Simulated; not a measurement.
# O4Ag2B2, a composed functional: a self-consistent calculation at fixed positions

Program: an electronic-structure code (development build), plane waves with its own PAW datasets. The cell is a known structure type with other elements put in, then strained and with its atoms displaced. It was generated, and needn't be a real material.

## Input

Lengths are in Å, energies in eV and positions fractional. Keys for the starting density, mixing and convergence are left out.

```yaml
crystal:
  lattice:
    - [2.703365, -0.000376, 0.000138]
    - [-1.352008, 2.342672, 0.001753]
    - [0.000561, 0.008584, 11.013156]
  atoms:
    - { symbol: O, position: [0.330267, 0.705285, 0.077077] }
    - { symbol: O, position: [0.694468, 0.303174, 0.592345] }
    - { symbol: O, position: [0.40149, 0.680521, 0.429971] }
    - { symbol: O, position: [0.670755, 0.346644, 0.922495] }
    - { symbol: Ag, position: [0.260937, 0.65709, 0.246495] }
    - { symbol: Ag, position: [0.616011, 0.272959, 0.736118] }
    - { symbol: B, position: [0.947023, 0.978442, 0.998387] }
    - { symbol: B, position: [0.944323, 0.981358, 0.493858] }
kpoints:
  mp_grid: { grid: [8, 8, 2], shift: [0.0, 0.0, 0.0] }
magnetization:
  spin_polarized: false
scf:
  occupations: { method: fermi_dirac, width: 0.0489 }
  lower_state_search: "off"
hamiltonian:
  pseudopotentials: { kind: paw }
  xc: { exchange: { rpbe: 0.39, pbe: 0.61 }, correlation: lda }
basis:
  ecutwfc: 420
```

## Result

- Free energy: -17908.1758 eV per cell, -2238.5220 eV per atom (its zero depends on the PAW datasets)
- Energy extrapolated to zero smearing: -17908.1754 eV per cell
- Valence electrons: 68
- k-points at the start of the run: 68
- Spin: not polarised

Electrons near each atom are the smooth valence density's integral over a sphere (radii in Å: O 0.95, Ag 1.40, B 1.15). The spheres may overlap, only waves up to 11 Å⁻¹ are summed, and the values aren't ionic charges.

| Atom | Electrons |
|---|---|
| O 1 | 5.87 |
| O 2 | 6.13 |
| O 3 | 5.90 |
| O 4 | 5.81 |
| Ag 5 | 18.72 |
| Ag 6 | 19.58 |
| B 7 | 3.07 |
| B 8 | 3.32 |

Long-wave Fourier components of the smooth valence density, as the integral over the cell of the density times exp(-iG·r), in electrons:

| h k l | d, Å | Re | Im |
|---|---|---|---|
| 0 0 1 | 11.013 | -1.02 | 0.63 |
| 0 0 2 | 5.507 | -16.7 | -4.23 |
| 0 0 3 | 3.671 | 3.49 | 0.49 |
| 0 0 4 | 2.753 | 18.4 | 6.25 |
| 0 1 0 | 2.342 | -11.6 | -0.99 |
| 1 -1 0 | 2.342 | -20.1 | -1.37 |
| 1 0 0 | 2.341 | -14.8 | -1.59 |
| 0 1 1 | 2.292 | 23.9 | 4.89 |
| 1 -1 -1 | 2.291 | -20.1 | -2.65 |
| 0 1 -1 | 2.291 | -24.6 | -2.15 |
| 1 0 1 | 2.291 | -20.8 | -7.77 |
| 1 -1 1 | 2.290 | 19.2 | 0.52 |
| 1 0 -1 | 2.290 | 23.4 | 4.26 |
| 0 0 5 | 2.203 | -2.86 | -2.82 |

This state isn't known to be the ground state.
